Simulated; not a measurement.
# Cs2Cu2S7, r2SCAN: a self-consistent calculation at fixed positions

Program: an electronic-structure code (development build), plane waves with its own PAW datasets. The cell is a crystal's, with a point defect. It was generated, and needn't be a real material.

## Input

Lengths are in Å, energies in eV and positions fractional. Keys for the starting density, mixing and convergence are left out.

```yaml
crystal:
  lattice:
    - [5.407882, 0.048765, 0.039704]
    - [-2.445074, 6.974456, 0.007521]
    - [-1.067014, -3.022297, 8.402302]
  atoms:
    - { symbol: Cs, position: [0.37114, 0.614542, 0.254684] }
    - { symbol: Cs, position: [0.633363, 0.341597, 0.719792] }
    - { symbol: Cu, position: [0.276119, 0.990929, 0.980456] }
    - { symbol: Cu, position: [0.735931, 0.024021, 0.95901] }
    - { symbol: S, position: [0.979852, 0.044034, 0.814495] }
    - { symbol: S, position: [0.010104, 0.945156, 0.224603] }
    - { symbol: S, position: [0.669587, 0.29616, 0.14692] }
    - { symbol: S, position: [0.315914, 0.753265, 0.85529] }
    - { symbol: S, position: [0.895082, 0.822487, 0.627797] }
    - { symbol: S, position: [0.677934, 0.213354, 0.357672] }
    - { symbol: S, position: [0.258322, 0.784698, 0.631773] }
kpoints:
  mp_grid: { grid: [4, 3, 2], shift: [0.0, 0.0, 0.5] }
magnetization:
  spin_polarized: false
scf:
  occupations: { method: fermi_dirac }
  lower_state_search: "off"
hamiltonian:
  pseudopotentials: { kind: paw }
  xc: r2scan
basis:
  ecutwfc: 500
```

## Result

- Free energy: -30976.9826 eV per cell, -2816.0893 eV per atom (its zero depends on the PAW datasets)
- Energy extrapolated to zero smearing: -30976.8623 eV per cell
- Valence electrons: 98
- k-points at the start of the run: 12
- Spin: not polarised

Electrons near each atom are the smooth valence density's integral over a sphere (radii in Å: Cs 1.40, Cu 1.40, S 1.32). The spheres may overlap, only waves up to 11 Å⁻¹ are summed, and the values aren't ionic charges.

| Atom | Electrons |
|---|---|
| Cs 1 | 6.70 |
| Cs 2 | 6.68 |
| Cu 3 | 19.13 |
| Cu 4 | 18.98 |
| S 5 | 6.12 |
| S 6 | 4.98 |
| S 7 | 5.36 |
| S 8 | 5.88 |
| S 9 | 5.80 |
| S 10 | 5.14 |
| S 11 | 5.54 |

Long-wave Fourier components of the smooth valence density, as its integral over the cell times exp(-iG·r), in electrons:

| h k l | d, Å | Re | Im |
|---|---|---|---|
| 0 0 1 | 8.421 | 32.9 | 9.70 |
| 0 1 0 | 6.595 | 39.3 | 2.16 |
| 0 1 -1 | 6.316 | 39.0 | -14.4 |
| 1 0 0 | 4.989 | -5.69 | 2.69 |
| 1 -1 0 | 4.962 | -12.6 | -5.03 |
| 1 0 -1 | 4.789 | -3.64 | -5.29 |
| 0 1 1 | 4.512 | 27.9 | 5.86 |
| 1 -1 1 | 4.328 | -4.24 | 0.81 |
| 0 1 -2 | 4.250 | 25.9 | -14.7 |
| 1 -1 -1 | 4.223 | -8.45 | 3.33 |
| 0 0 2 | 4.210 | 10.6 | 8.41 |
| 1 0 1 | 3.924 | -4.71 | 0.62 |
| 1 0 -2 | 3.646 | -1.51 | 0.94 |
| 1 1 -1 | 3.601 | 0.10 | -3.27 |

This state isn't known to be the ground state.
